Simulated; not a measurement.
# Sr2Zr2O6, r2SCAN: a self-consistent calculation at fixed positions

Program: an electronic-structure code (development build), plane waves with its own PAW datasets. The cell is a slab in vacuum. It was generated, and needn't be a real material.

## Input

Lengths are in Å, energies in eV and positions fractional. Keys for the starting density, mixing and convergence are left out.

```yaml
crystal:
  lattice:
    - [4.01112, 0.0, 0.0]
    - [-0.022844, -4.097061, 0.0]
    - [0.0, 0.0, 23.16626231]
  atoms:
    - { symbol: Sr, position: [0.46978, 0.515478, 0.37093584] }
    - { symbol: Sr, position: [0.516299, 0.497457, 0.54297815] }
    - { symbol: Zr, position: [0.016579, 0.983906, 0.44631866] }
    - { symbol: Zr, position: [0.993939, 0.984657, 0.63308712] }
    - { symbol: O, position: [0.984311, 0.042635, 0.36691288] }
    - { symbol: O, position: [0.952653, 0.998361, 0.53784822] }
    - { symbol: O, position: [0.524362, 0.999273, 0.45195918] }
    - { symbol: O, position: [0.480639, 0.013832, 0.62245119] }
    - { symbol: O, position: [0.991174, 0.474361, 0.44546219] }
    - { symbol: O, position: [0.041429, 0.478086, 0.62746651] }
kpoints:
  mp_grid: { grid: [5, 5, 1], shift: [0.0, 0.5, 0.0] }
magnetization:
  spin_polarized: false
scf:
  occupations: { method: fermi_dirac }
  lower_state_search: "off"
hamiltonian:
  pseudopotentials: { kind: paw }
  xc: r2scan
efield:
  axis: 3
  dipole_correction: true
basis:
  ecutwfc: 500
```

## Result

- Free energy: -18927.6077 eV per cell, -1892.7608 eV per atom (its zero depends on the PAW datasets)
- Energy extrapolated to zero smearing: -18927.6077 eV per cell
- Valence electrons: 80
- k-points at the start of the run: 13
- Spin: not polarised

Electrons near each atom are the smooth valence density's integral over a sphere (radii in Å: Sr 1.40, Zr 1.40, O 0.95). The spheres may overlap, only waves up to 11 Å⁻¹ are summed, and the values aren't ionic charges.

| Atom | Electrons |
|---|---|
| Sr 1 | 8.00 |
| Sr 2 | 7.98 |
| Zr 3 | 11.05 |
| Zr 4 | 10.37 |
| O 5 | 5.76 |
| O 6 | 5.71 |
| O 7 | 5.84 |
| O 8 | 5.79 |
| O 9 | 5.82 |
| O 10 | 5.76 |

Long-wave Fourier components of the smooth valence density, as its integral over the cell times exp(-iG·r), in electrons:

| h k l | d, Å | Re | Im |
|---|---|---|---|
| 0 0 1 | 23.166 | -65.0 | 2.00 |
| 0 0 2 | 11.583 | 29.5 | -1.21 |
| 0 0 3 | 7.722 | 5.38 | -3.02 |
| 0 0 4 | 5.792 | -21.9 | 8.68 |
| 0 0 5 | 4.633 | 17.0 | -12.4 |
| 0 1 0 | 4.097 | 13.6 | -1.39 |
| 0 1 1 | 4.035 | -11.3 | 4.10 |
| 0 1 -1 | 4.035 | -10.7 | -2.17 |
| 1 0 0 | 4.011 | 13.3 | 0.12 |
| 1 0 1 | 3.952 | -10.1 | 1.85 |
| 1 0 -1 | 3.952 | -10.8 | -3.33 |
| 0 1 2 | 3.863 | 5.39 | -3.02 |
| 0 1 -2 | 3.863 | 4.66 | 3.07 |
| 0 0 6 | 3.861 | -1.71 | 11.9 |

This state isn't known to be the ground state.
